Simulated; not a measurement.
# Pb4Yb2, r2SCAN +U: a self-consistent calculation at fixed positions

Program: an electronic-structure code (development build), plane waves with its own PAW datasets. The cell is a known structure type with other elements put in, at an estimated volume. It was generated, and needn't be a real material.

## Input

Lengths are in Å, energies in eV and positions fractional. Keys for the starting density, mixing and convergence are left out.

```yaml
crystal:
  lattice:
    - [3.47689139, 3.47689139, 6.95378277]
    - [-3.47689139, 3.47689139, 0.0]
    - [3.47689139, 3.47689139, 0.0]
  atoms:
    - { symbol: Pb, position: [0.25, 0.0, 0.25] }
    - { symbol: Pb, position: [0.75, 0.5, 0.25] }
    - { symbol: Pb, position: [0.25, 0.5, 0.75] }
    - { symbol: Pb, position: [0.75, 0.0, 0.75] }
    - { symbol: Yb, position: [0.0, 0.0, 0.0] }
    - { symbol: Yb, position: [0.5, 0.5, 0.0] }
kpoints:
  mp_grid: { grid: [3, 4, 5], shift: [0.0, 0.0, 0.5] }
magnetization:
  spin_polarized: true
scf:
  occupations: { method: gaussian, width: 0.0232 }
hamiltonian:
  pseudopotentials: { kind: paw }
  xc: r2scan
  hubbard:
    projectors: all-electron-ortho-atomic
    sites: [{ species: Yb, l: f, u_eff: 5.0 }]
basis:
  ecutwfc: 500
```

## Result

- Free energy: -75295.1071 eV per cell, -12549.1845 eV per atom (its zero depends on the PAW datasets)
- Energy extrapolated to zero smearing: -75295.1065 eV per cell
- Valence electrons: 104
- k-points at the start of the run: 31 (the crystal's symmetry wasn't imposed)
- Spin: collinear, with every site's spin moment under 0.01 μB

Electrons near each atom are the smooth valence density's integral over a sphere (radii in Å: Pb 1.40, Yb 1.40). The spheres may overlap, only waves up to 11 Å⁻¹ are summed, and the values aren't ionic charges.

| Atom | Electrons |
|---|---|
| Pb 1 | 12.16 |
| Pb 2 | 12.16 |
| Pb 3 | 12.16 |
| Pb 4 | 12.16 |
| Yb 5 | 22.31 |
| Yb 6 | 22.31 |

Long-wave Fourier components of the smooth valence density, as its integral over the cell times exp(-iG·r), in electrons:

| h k l | d, Å | Re | Im |
|---|---|---|---|
| 0 0 1 | 4.015 | 38.0 | 0.00 |
| 1 1 0 | 4.015 | 38.0 | 0.00 |
| 1 -1 0 | 4.015 | 38.0 | 0.00 |
| 2 0 1 | 4.015 | 38.0 | 0.00 |
| 1 1 1 | 3.477 | 1.30 | 0.00 |
| 1 -1 1 | 3.477 | 1.30 | 0.00 |
| 2 0 0 | 3.477 | 1.23 | 0.00 |
| 0 2 0 | 2.458 | 52.4 | 0.00 |
| 2 0 2 | 2.458 | 52.4 | 0.00 |
| 1 1 -1 | 2.458 | 52.4 | 0.00 |
| 1 -1 -1 | 2.458 | 52.4 | 0.00 |
| 3 1 1 | 2.458 | 52.4 | 0.00 |
| 3 -1 1 | 2.458 | 52.4 | 0.00 |
| 0 2 1 | 2.097 | 25.1 | 0.00 |

This state isn't known to be the ground state.
